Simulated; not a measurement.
# Ca2Al4, a composed functional: a self-consistent calculation at fixed positions

Program: an electronic-structure code (development build), plane waves with its own PAW datasets. The cell is strained, with displaced atoms. It was generated, and needn't be a real material.

## Input

Lengths are in Å, energies in eV and positions fractional. Keys for the starting density, mixing and convergence are left out.

```yaml
crystal:
  lattice:
    - [0.027023, 4.033966, 4.064338]
    - [4.064317, -0.134336, 4.225698]
    - [3.910814, 4.041822, 0.019167]
  atoms:
    - { symbol: Ca, position: [0.135469, 0.194022, 0.027575] }
    - { symbol: Ca, position: [0.855566, 0.919163, 0.870849] }
    - { symbol: Al, position: [0.480166, 0.502097, 0.517611] }
    - { symbol: Al, position: [0.068565, 0.481083, 0.463326] }
    - { symbol: Al, position: [0.474439, 0.482323, 0.053131] }
    - { symbol: Al, position: [0.468628, 0.026309, 0.475344] }
kpoints:
  mp_grid: { grid: [4, 4, 4], shift: [0.5, 0.5, 0.0] }
magnetization:
  spin_polarized: false
scf:
  occupations: { method: fermi_dirac }
  lower_state_search: "off"
hamiltonian:
  pseudopotentials: { kind: paw }
  xc: { exchange: { rpbe: 0.43, pbe: 0.57 }, correlation: pbe }
basis:
  ecutwfc: 420
```

## Result

- Free energy: -5792.6831 eV per cell, -965.4472 eV per atom (its zero depends on the PAW datasets)
- Energy extrapolated to zero smearing: -5792.6282 eV per cell
- Valence electrons: 32
- k-points at the start of the run: 32
- Spin: not polarised

Electrons near each atom are the smooth valence density's integral over a sphere (radii in Å: Ca 1.40, Al 1.40). The spheres may overlap, only waves up to 11 Å⁻¹ are summed, and the values aren't ionic charges.

| Atom | Electrons |
|---|---|
| Ca 1 | 8.55 |
| Ca 2 | 8.46 |
| Al 3 | 2.04 |
| Al 4 | 2.22 |
| Al 5 | 2.17 |
| Al 6 | 2.07 |

Long-wave Fourier components of the smooth valence density, as the integral over the cell of the density times exp(-iG·r), in electrons:

| h k l | d, Å | Re | Im |
|---|---|---|---|
| 0 1 0 | 4.872 | 5.96 | -4.16 |
| 1 1 1 | 4.665 | -6.09 | 0.13 |
| 0 0 1 | 4.630 | 9.37 | 3.21 |
| 1 0 0 | 4.624 | 6.31 | -1.20 |
| 1 1 0 | 4.131 | -2.32 | 1.71 |
| 1 0 1 | 4.102 | 2.60 | 1.93 |
| 0 1 1 | 3.970 | 2.88 | 0.45 |
| 0 1 -1 | 2.961 | 8.02 | -6.52 |
| 1 2 1 | 2.927 | -10.2 | 3.85 |
| 1 -1 0 | 2.897 | 10.2 | 4.27 |
| 2 1 1 | 2.863 | -10.8 | -0.61 |
| 1 1 2 | 2.811 | -9.18 | -3.32 |
| 1 0 -1 | 2.802 | 9.41 | -2.63 |
| 1 2 0 | 2.542 | -6.68 | 5.06 |

This state isn't known to be the ground state.
